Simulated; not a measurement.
# F6KCs2Mo, PBE: a self-consistent calculation at fixed positions

Program: an electronic-structure code (development build), plane waves with its own PAW datasets. The cell is a known structure type with other elements put in, at an estimated volume. It was generated, and needn't be a real material.

## Input

Lengths are in Å, energies in eV and positions fractional. Keys for the starting density, mixing and convergence are left out.

```yaml
crystal:
  lattice:
    - [0.0, 4.739279, 4.739279]
    - [4.739279, 0.0, 4.739279]
    - [4.739279, 4.739279, 0.0]
  atoms:
    - { symbol: F, position: [0.773, 0.227, 0.227] }
    - { symbol: F, position: [0.227, 0.773, 0.227] }
    - { symbol: F, position: [0.227, 0.773, 0.773] }
    - { symbol: F, position: [0.773, 0.227, 0.773] }
    - { symbol: F, position: [0.227, 0.227, 0.773] }
    - { symbol: F, position: [0.773, 0.773, 0.227] }
    - { symbol: K, position: [0.5, 0.5, 0.5] }
    - { symbol: Cs, position: [0.25, 0.25, 0.25] }
    - { symbol: Cs, position: [0.75, 0.75, 0.75] }
    - { symbol: Mo, position: [0.0, 0.0, 0.0] }
kpoints:
  mp_grid: { grid: [4, 4, 4], shift: [0.0, 0.0, 0.0] }
magnetization:
  spin_polarized: false
scf:
  occupations: { method: fermi_dirac }
  lower_state_search: "off"
hamiltonian:
  pseudopotentials: { kind: paw }
  xc: pbe
basis:
  ecutwfc: 420
```

## Result

- Free energy: -22693.8526 eV per cell, -2269.3853 eV per atom (its zero depends on the PAW datasets)
- Energy extrapolated to zero smearing: -22693.6464 eV per cell
- Valence electrons: 83
- k-points at the start of the run: 8
- Spin: not polarised

Electrons near each atom are the smooth valence density's integral over a sphere (radii in Å: F 0.96, K 1.40, Cs 1.40, Mo 1.40). The spheres may overlap, only waves up to 11 Å⁻¹ are summed, and the values aren't ionic charges.

| Atom | Electrons |
|---|---|
| F 1 | 6.67 |
| F 2 | 6.67 |
| F 3 | 6.67 |
| F 4 | 6.67 |
| F 5 | 6.67 |
| F 6 | 6.67 |
| K 7 | 7.89 |
| Cs 8 | 6.68 |
| Cs 9 | 6.68 |
| Mo 10 | 12.37 |

Long-wave Fourier components of the smooth valence density, as its integral over the cell times exp(-iG·r), in electrons:

| h k l | d, Å | Re | Im |
|---|---|---|---|
| 0 0 1 | 5.472 | 9.70 | 0.00 |
| 0 1 0 | 5.472 | 9.70 | 0.00 |
| 1 0 0 | 5.472 | 9.70 | 0.00 |
| 1 1 1 | 5.472 | 9.70 | 0.00 |
| 0 1 1 | 4.739 | 19.7 | 0.00 |
| 1 0 1 | 4.739 | 19.7 | 0.00 |
| 1 1 0 | 4.739 | 19.7 | 0.00 |
| 0 1 -1 | 3.351 | 10.6 | 0.00 |
| 1 0 -1 | 3.351 | 10.6 | 0.00 |
| 1 1 2 | 3.351 | 10.6 | 0.00 |
| 1 2 1 | 3.351 | 10.6 | 0.00 |
| 1 -1 0 | 3.351 | 10.6 | 0.00 |
| 2 1 1 | 3.351 | 10.6 | 0.00 |
| 0 1 2 | 2.858 | 0.97 | 0.00 |

This state isn't known to be the ground state.
